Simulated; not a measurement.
# MnKCs2F6, r2SCAN: a self-consistent calculation at fixed positions

Program: an electronic-structure code (development build), plane waves with its own PAW datasets. The cell is strained, with displaced atoms. It was generated, and needn't be a real material.

## Input

Lengths are in Å, energies in eV and positions fractional. Keys for the starting density, mixing and convergence are left out.

```yaml
crystal:
  lattice:
    - [0.051951, 4.315333, 4.304471]
    - [4.631571, -0.16675, 4.523172]
    - [4.44726, 4.349723, 0.017561]
  atoms:
    - { symbol: Mn, position: [0.990827, 0.005172, 0.989162] }
    - { symbol: K, position: [0.473638, 0.503993, 0.515192] }
    - { symbol: Cs, position: [0.23285, 0.251821, 0.273704] }
    - { symbol: Cs, position: [0.751211, 0.729778, 0.76242] }
    - { symbol: F, position: [0.218604, 0.248081, 0.747706] }
    - { symbol: F, position: [0.767854, 0.838308, 0.188667] }
    - { symbol: F, position: [0.760967, 0.230179, 0.221077] }
    - { symbol: F, position: [0.190966, 0.814079, 0.796261] }
    - { symbol: F, position: [0.189875, 0.800879, 0.208312] }
    - { symbol: F, position: [0.82254, 0.226782, 0.746929] }
kpoints:
  mp_grid: { grid: [4, 4, 4], shift: [0.0, 0.5, 0.5] }
magnetization:
  spin_polarized: false
scf:
  occupations: { method: fermi_dirac }
  lower_state_search: "off"
hamiltonian:
  pseudopotentials: { kind: paw }
  xc: r2scan
basis:
  ecutwfc: 500
```

## Result

- Free energy: -21686.4119 eV per cell, -2168.6412 eV per atom (its zero depends on the PAW datasets)
- Energy extrapolated to zero smearing: -21686.2226 eV per cell
- Valence electrons: 84
- k-points at the start of the run: 32
- Spin: not polarised

Electrons near each atom are the smooth valence density's integral over a sphere (radii in Å: Mn 1.40, K 1.40, Cs 1.40, F 0.96). The spheres may overlap, only waves up to 11 Å⁻¹ are summed, and the values aren't ionic charges.

| Atom | Electrons |
|---|---|
| Mn 1 | 16.32 |
| K 2 | 7.93 |
| Cs 3 | 6.71 |
| Cs 4 | 6.70 |
| F 5 | 6.74 |
| F 6 | 6.81 |
| F 7 | 6.72 |
| F 8 | 6.81 |
| F 9 | 6.76 |
| F 10 | 6.78 |

Long-wave Fourier components of the smooth valence density, as its integral over the cell times exp(-iG·r), in electrons:

| h k l | d, Å | Re | Im |
|---|---|---|---|
| 0 1 0 | 5.351 | 14.9 | -2.17 |
| 1 1 1 | 5.089 | 17.0 | 0.54 |
| 0 0 1 | 5.067 | 12.3 | 2.09 |
| 1 0 0 | 5.010 | 16.5 | -0.09 |
| 0 1 1 | 4.507 | 22.7 | 2.15 |
| 1 0 1 | 4.411 | 22.4 | 5.81 |
| 1 1 0 | 4.397 | 22.2 | 1.31 |
| 1 2 1 | 3.233 | 15.1 | 4.97 |
| 1 -1 0 | 3.197 | 14.5 | 2.09 |
| 0 1 -1 | 3.186 | 14.3 | 6.52 |
| 1 1 2 | 3.110 | 13.0 | 1.93 |
| 1 0 -1 | 3.069 | 11.7 | -0.08 |
| 2 1 1 | 3.047 | 13.8 | 4.16 |
| 0 2 1 | 2.780 | 6.30 | 1.70 |

This state isn't known to be the ground state.
